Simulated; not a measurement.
# TiBr2, r2SCAN: a self-consistent calculation at fixed positions

Program: an electronic-structure code (development build), plane waves with its own PAW datasets. The system is an isolated atom, molecule or cluster in a periodic box.

## Input

Lengths are in Å, energies in eV and positions fractional. Keys for the starting density, mixing and convergence are left out.

```yaml
crystal:
  lattice:
    - [14.320491, 0.0, 0.0]
    - [0.0, 9.833694, 0.0]
    - [0.0, 0.0, 10.855616]
  atoms:
    - { symbol: Ti, position: [0.502412479, 0.485526017, 0.496766969] }
    - { symbol: Br, position: [0.314450371, 0.542076074, 0.585183956] }
    - { symbol: Br, position: [0.685549629, 0.457923926, 0.414816044] }
kpoints:
  mp_grid: { grid: [1, 1, 1], shift: [0.0, 0.0, 0.0] }
magnetization:
  spin_polarized: false
scf:
  occupations: { method: gaussian, width: 0.0665 }
  lower_state_search: "off"
hamiltonian:
  pseudopotentials: { kind: paw }
  xc: r2scan
basis:
  ecutwfc: 500
```

## Result

- Free energy: -8088.4339 eV per cell, -2696.1446 eV per atom (its zero depends on the PAW datasets)
- Energy extrapolated to zero smearing: -8088.4066 eV per cell
- Valence electrons: 26
- k-points at the start of the run: 1
- Spin: not polarised

Electrons near each atom are the smooth valence density's integral over a sphere (radii in Å: Ti 1.40, Br 1.40). The spheres may overlap, only waves up to 11 Å⁻¹ are summed, and the values aren't ionic charges.

| Atom | Electrons |
|---|---|
| Ti 1 | 10.26 |
| Br 2 | 5.98 |
| Br 3 | 6.00 |

Long-wave Fourier components of the smooth valence density, as its integral over the cell times exp(-iG·r), in electrons:

| h k l | d, Å | Re | Im |
|---|---|---|---|
| 1 0 0 | 14.320 | -16.6 | 0.14 |
| 0 0 1 | 10.856 | -22.6 | -0.20 |
| 0 1 0 | 9.834 | -23.7 | -0.96 |
| 1 0 1 | 8.651 | 21.2 | 0.07 |
| 1 0 -1 | 8.651 | 8.92 | -0.35 |
| 1 1 0 | 8.107 | 18.5 | 0.80 |
| 1 -1 0 | 8.107 | 12.3 | -1.07 |
| 0 1 1 | 7.288 | 19.0 | 1.12 |
| 0 1 -1 | 7.288 | 22.3 | 0.73 |
| 2 0 0 | 7.160 | 1.66 | -0.30 |
| 1 1 1 | 6.495 | -21.2 | -0.97 |
| 1 1 -1 | 6.495 | -11.8 | -0.56 |
| 1 -1 1 | 6.495 | -17.6 | 0.84 |
| 1 -1 -1 | 6.495 | -5.46 | 1.23 |

This state isn't known to be the ground state.
